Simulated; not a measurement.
# F4Tl3Ta, r2SCAN: a self-consistent calculation at fixed positions

Program: an electronic-structure code (development build), plane waves with its own PAW datasets. The cell is a known structure type with other elements put in, then strained and with its atoms displaced. It was generated, and needn't be a real material.

## Input

Lengths are in Å, energies in eV and positions fractional. Keys for the starting density, mixing and convergence are left out.

```yaml
crystal:
  lattice:
    - [-3.638968, 3.522695, 3.48138]
    - [3.604135, -3.642366, 3.566218]
    - [3.541175, 3.544574, -3.601051]
  atoms:
    - { symbol: F, position: [0.358833, 0.335878, 0.360053] }
    - { symbol: F, position: [0.66463, 0.026745, 0.037809] }
    - { symbol: F, position: [0.985833, 0.988837, 0.664223] }
    - { symbol: F, position: [0.01299, 0.621256, 0.006724] }
    - { symbol: Tl, position: [0.032689, 0.530427, 0.507919] }
    - { symbol: Tl, position: [0.512786, 0.016419, 0.525085] }
    - { symbol: Tl, position: [0.495723, 0.476437, 0.990463] }
    - { symbol: Ta, position: [0.975221, 0.996103, 0.001065] }
kpoints:
  mp_grid: { grid: [4, 4, 4], shift: [0.5, 0.5, 0.0] }
magnetization:
  spin_polarized: false
scf:
  occupations: { method: gaussian, width: 0.1514 }
  lower_state_search: "off"
hamiltonian:
  pseudopotentials: { kind: paw }
  xc: r2scan
basis:
  ecutwfc: 500
```

## Result

- Free energy: -47557.1811 eV per cell, -5944.6476 eV per atom (its zero depends on the PAW datasets)
- Energy extrapolated to zero smearing: -47557.1262 eV per cell
- Valence electrons: 80
- k-points at the start of the run: 32
- Spin: not polarised

Electrons near each atom are the smooth valence density's integral over a sphere (radii in Å: F 0.96, Tl 1.40, Ta 1.40). The spheres may overlap, only waves up to 11 Å⁻¹ are summed, and the values aren't ionic charges.

| Atom | Electrons |
|---|---|
| F 1 | 6.68 |
| F 2 | 6.70 |
| F 3 | 6.70 |
| F 4 | 6.64 |
| Tl 5 | 11.16 |
| Tl 6 | 11.16 |
| Tl 7 | 11.16 |
| Ta 8 | 10.89 |

Long-wave Fourier components of the smooth valence density, as its integral over the cell times exp(-iG·r), in electrons:

| h k l | d, Å | Re | Im |
|---|---|---|---|
| 1 -1 0 | 5.093 | 3.11 | -0.01 |
| 0 1 -1 | 5.075 | 4.53 | -2.59 |
| 1 0 -1 | 5.042 | 5.30 | 2.85 |
| 0 1 0 | 4.989 | 4.52 | -2.03 |
| 0 0 1 | 4.954 | 5.09 | 1.38 |
| 1 0 0 | 4.904 | 4.78 | 0.58 |
| 1 -1 -1 | 3.571 | 16.5 | 0.85 |
| 1 -1 1 | 3.531 | 16.6 | 1.67 |
| 1 1 -1 | 3.522 | 18.2 | -2.07 |
| 1 -2 1 | 2.943 | -0.01 | 14.0 |
| 1 -2 0 | 2.938 | -0.49 | 16.5 |
| 2 -1 -1 | 2.924 | -2.36 | -13.2 |
| 0 2 -1 | 2.920 | 1.25 | -11.6 |
| 1 1 -2 | 2.914 | -6.19 | 15.2 |

This state isn't known to be the ground state.
